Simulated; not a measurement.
# Li2S2O6F2, r2SCAN: a self-consistent calculation at fixed positions

Program: an electronic-structure code (development build), plane waves with its own PAW datasets. The cell is disordered. It was generated, and needn't be a real material.

## Input

Lengths are in Å, energies in eV and positions fractional. Keys for the starting density, mixing and convergence are left out.

```yaml
crystal:
  lattice:
    - [5.629645, 0.048023, 0.352732]
    - [-0.30341, 5.965856, -0.872476]
    - [0.217345, -0.999556, 5.247117]
  atoms:
    - { symbol: Li, position: [0.860739, 0.592639, 0.210007] }
    - { symbol: Li, position: [0.195513, 0.11827, 0.858826] }
    - { symbol: S, position: [0.985932, 0.266155, 0.46691] }
    - { symbol: S, position: [0.658114, 0.114748, 0.094004] }
    - { symbol: O, position: [0.666168, 0.027387, 0.592052] }
    - { symbol: O, position: [0.792351, 0.726551, 0.809175] }
    - { symbol: O, position: [0.130669, 0.669391, 0.602836] }
    - { symbol: O, position: [0.43526, 0.753335, 0.385697] }
    - { symbol: F, position: [0.443959, 0.758039, 0.774527] }
    - { symbol: F, position: [0.354677, 0.39636, 0.288995] }
    - { symbol: O, position: [0.196079, 0.910429, 0.215056] }
    - { symbol: O, position: [0.310531, 0.561407, 0.008763] }
kpoints:
  mp_grid: { grid: [3, 3, 4], shift: [0.5, 0.0, 0.5] }
magnetization:
  spin_polarized: false
scf:
  occupations: { method: fermi_dirac }
  lower_state_search: "off"
hamiltonian:
  pseudopotentials: { kind: paw }
  xc: r2scan
basis:
  ecutwfc: 500
```

## Result

- Free energy: -7220.4438 eV per cell, -601.7037 eV per atom (its zero depends on the PAW datasets)
- Energy extrapolated to zero smearing: -7220.2779 eV per cell
- Valence electrons: 68
- k-points at the start of the run: 18
- Spin: not polarised

Electrons near each atom are the smooth valence density's integral over a sphere (radii in Å: Li 1.40, S 1.32, O 0.95, F 0.96). The spheres may overlap, only waves up to 11 Å⁻¹ are summed, and the values aren't ionic charges.

| Atom | Electrons |
|---|---|
| Li 1 | 2.24 |
| Li 2 | 2.24 |
| S 3 | 4.71 |
| S 4 | 4.66 |
| O 5 | 5.20 |
| O 6 | 5.19 |
| O 7 | 5.19 |
| O 8 | 5.11 |
| F 9 | 6.47 |
| F 10 | 6.54 |
| O 11 | 5.20 |
| O 12 | 5.16 |

Long-wave Fourier components of the smooth valence density, as its integral over the cell times exp(-iG·r), in electrons:

| h k l | d, Å | Re | Im |
|---|---|---|---|
| 0 1 0 | 5.700 | -0.46 | 14.5 |
| 1 0 0 | 5.611 | -8.57 | -9.92 |
| 0 0 1 | 5.029 | -3.57 | -1.46 |
| 0 1 -1 | 4.584 | 8.83 | -2.26 |
| 1 -1 0 | 4.037 | -5.67 | 13.7 |
| 1 1 0 | 3.962 | 3.64 | 3.86 |
| 1 0 1 | 3.922 | -11.1 | -0.07 |
| 1 -1 1 | 3.730 | 1.54 | -7.81 |
| 1 0 -1 | 3.590 | 6.45 | -1.88 |
| 1 1 -1 | 3.394 | -0.74 | 7.11 |
| 0 1 1 | 3.279 | -11.3 | 3.22 |
| 0 2 -1 | 2.921 | -5.71 | 5.19 |
| 1 1 1 | 2.890 | 2.43 | -5.92 |
| 0 2 0 | 2.850 | -6.35 | -4.45 |

This state isn't known to be the ground state.
